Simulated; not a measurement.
# ZnCd, PBEsol: a self-consistent calculation at fixed positions

Program: an electronic-structure code (development build), plane waves with its own PAW datasets. The cell is a known structure type with other elements put in, at an estimated volume. It was generated, and needn't be a real material.

## Input

Lengths are in Å, energies in eV and positions fractional. Keys for the starting density, mixing and convergence are left out.

```yaml
crystal:
  lattice:
    - [3.497043, 0.0, 0.0]
    - [0.0, 3.497043, 0.0]
    - [0.0, 0.0, 3.497043]
  atoms:
    - { symbol: Zn, position: [0.0, 0.0, 0.0] }
    - { symbol: Cd, position: [0.5, 0.5, 0.5] }
kpoints:
  mp_grid: { grid: [5, 5, 5], shift: [0.5, 0.5, 0.5] }
magnetization:
  spin_polarized: false
scf:
  occupations: { method: methfessel_paxton, width: 0.0576 }
  lower_state_search: "off"
hamiltonian:
  pseudopotentials: { kind: paw }
  xc: pbesol
basis:
  ecutwfc: 420
```

## Result

- Free energy: -11464.3712 eV per cell, -5732.1856 eV per atom (its zero depends on the PAW datasets)
- Energy extrapolated to zero smearing: -11464.3703 eV per cell
- Valence electrons: 32
- k-points at the start of the run: 10
- Spin: not polarised

Electrons near each atom are the smooth valence density's integral over a sphere (radii in Å: Zn 1.40, Cd 1.40). The spheres may overlap, only waves up to 11 Å⁻¹ are summed, and the values aren't ionic charges.

| Atom | Electrons |
|---|---|
| Zn 1 | 10.99 |
| Cd 2 | 18.60 |

Long-wave Fourier components of the smooth valence density, as its integral over the cell times exp(-iG·r), in electrons:

| h k l | d, Å | Re | Im |
|---|---|---|---|
| 0 0 1 | 3.497 | -5.64 | 0.00 |
| 0 1 0 | 3.497 | -5.64 | 0.00 |
| 1 0 0 | 3.497 | -5.64 | 0.00 |
| 0 1 1 | 2.473 | 19.0 | 0.00 |
| 0 1 -1 | 2.473 | 19.0 | 0.00 |
| 1 0 1 | 2.473 | 19.0 | 0.00 |
| 1 0 -1 | 2.473 | 19.0 | 0.00 |
| 1 1 0 | 2.473 | 19.0 | 0.00 |
| 1 -1 0 | 2.473 | 19.0 | 0.00 |
| 1 1 1 | 2.019 | -2.92 | 0.00 |
| 1 1 -1 | 2.019 | -2.92 | 0.00 |
| 1 -1 1 | 2.019 | -2.92 | 0.00 |
| 1 -1 -1 | 2.019 | -2.92 | 0.00 |
| 0 0 2 | 1.748 | 13.4 | 0.00 |

This state isn't known to be the ground state.
